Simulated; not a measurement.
# MoAs4Te6, a composed functional: a self-consistent calculation at fixed positions

Program: an electronic-structure code (development build), plane waves with its own PAW datasets. The cell is a known structure type with other elements put in, then strained and with its atoms displaced. It was generated, and needn't be a real material.

## Input

Lengths are in Å, energies in eV and positions fractional. Keys for the starting density, mixing and convergence are left out.

```yaml
crystal:
  lattice:
    - [8.130757, 0.086958, -0.016474]
    - [-3.990071, 7.063538, -0.14587]
    - [-0.00873, -0.094302, 4.322821]
  atoms:
    - { symbol: Mo, position: [0.997305, 0.006392, 0.988436] }
    - { symbol: As, position: [0.796967, 0.165769, 0.523547] }
    - { symbol: As, position: [0.383948, 0.185757, 0.458944] }
    - { symbol: As, position: [0.798172, 0.609908, 0.48842] }
    - { symbol: Te, position: [0.541204, 0.459992, 0.953316] }
    - { symbol: Te, position: [0.918759, 0.461685, 0.991734] }
    - { symbol: Te, position: [0.5308, 0.067478, 0.985835] }
    - { symbol: As, position: [0.358189, 0.692584, 0.026551] }
    - { symbol: Te, position: [0.207721, 0.82424, 0.498728] }
    - { symbol: Te, position: [0.606689, 0.801145, 0.476763] }
    - { symbol: Te, position: [0.216785, 0.441592, 0.506362] }
kpoints:
  mp_grid: { grid: [3, 3, 4], shift: [0.5, 0.0, 0.0] }
magnetization:
  spin_polarized: false
scf:
  occupations: { method: methfessel_paxton, width: 0.1592 }
  lower_state_search: "off"
hamiltonian:
  pseudopotentials: { kind: paw }
  xc: { exchange: r2scan, correlation: pbe }
basis:
  ecutwfc: 500
```

## Result

- Free energy: -66375.6704 eV per cell, -6034.1519 eV per atom (its zero depends on the PAW datasets)
- Energy extrapolated to zero smearing: -66375.6702 eV per cell
- Valence electrons: 170
- k-points at the start of the run: 19
- Spin: not polarised

Electrons near each atom are the smooth valence density's integral over a sphere (radii in Å: Mo 1.40, As 1.40, Te 1.40). The spheres may overlap, only waves up to 11 Å⁻¹ are summed, and the values aren't ionic charges.

| Atom | Electrons |
|---|---|
| Mo 1 | 12.05 |
| As 2 | 13.99 |
| As 3 | 14.03 |
| As 4 | 14.00 |
| Te 5 | 14.13 |
| Te 6 | 14.11 |
| Te 7 | 14.17 |
| As 8 | 14.22 |
| Te 9 | 14.15 |
| Te 10 | 14.24 |
| Te 11 | 14.12 |

Long-wave Fourier components of the smooth valence density, as its integral over the cell times exp(-iG·r), in electrons:

| h k l | d, Å | Re | Im |
|---|---|---|---|
| 1 0 0 | 7.120 | -18.2 | 1.14 |
| 0 1 0 | 7.101 | -7.84 | 4.91 |
| 1 -1 0 | 6.992 | -13.0 | 0.84 |
| 0 0 1 | 4.320 | -13.9 | 0.38 |
| 1 1 0 | 4.129 | 0.96 | -2.83 |
| 2 -1 0 | 4.065 | -0.81 | 1.79 |
| 1 -2 0 | 4.054 | 0.18 | 0.17 |
| 0 1 -1 | 3.764 | -9.18 | -1.31 |
| 1 0 -1 | 3.734 | -0.06 | 0.05 |
| 1 -1 1 | 3.706 | -6.18 | -1.43 |
| 1 0 1 | 3.653 | -8.36 | 4.04 |
| 1 -1 -1 | 3.645 | -5.72 | -1.59 |
| 0 1 1 | 3.621 | -0.89 | -5.10 |
| 2 0 0 | 3.560 | -2.29 | 14.2 |

This state isn't known to be the ground state.
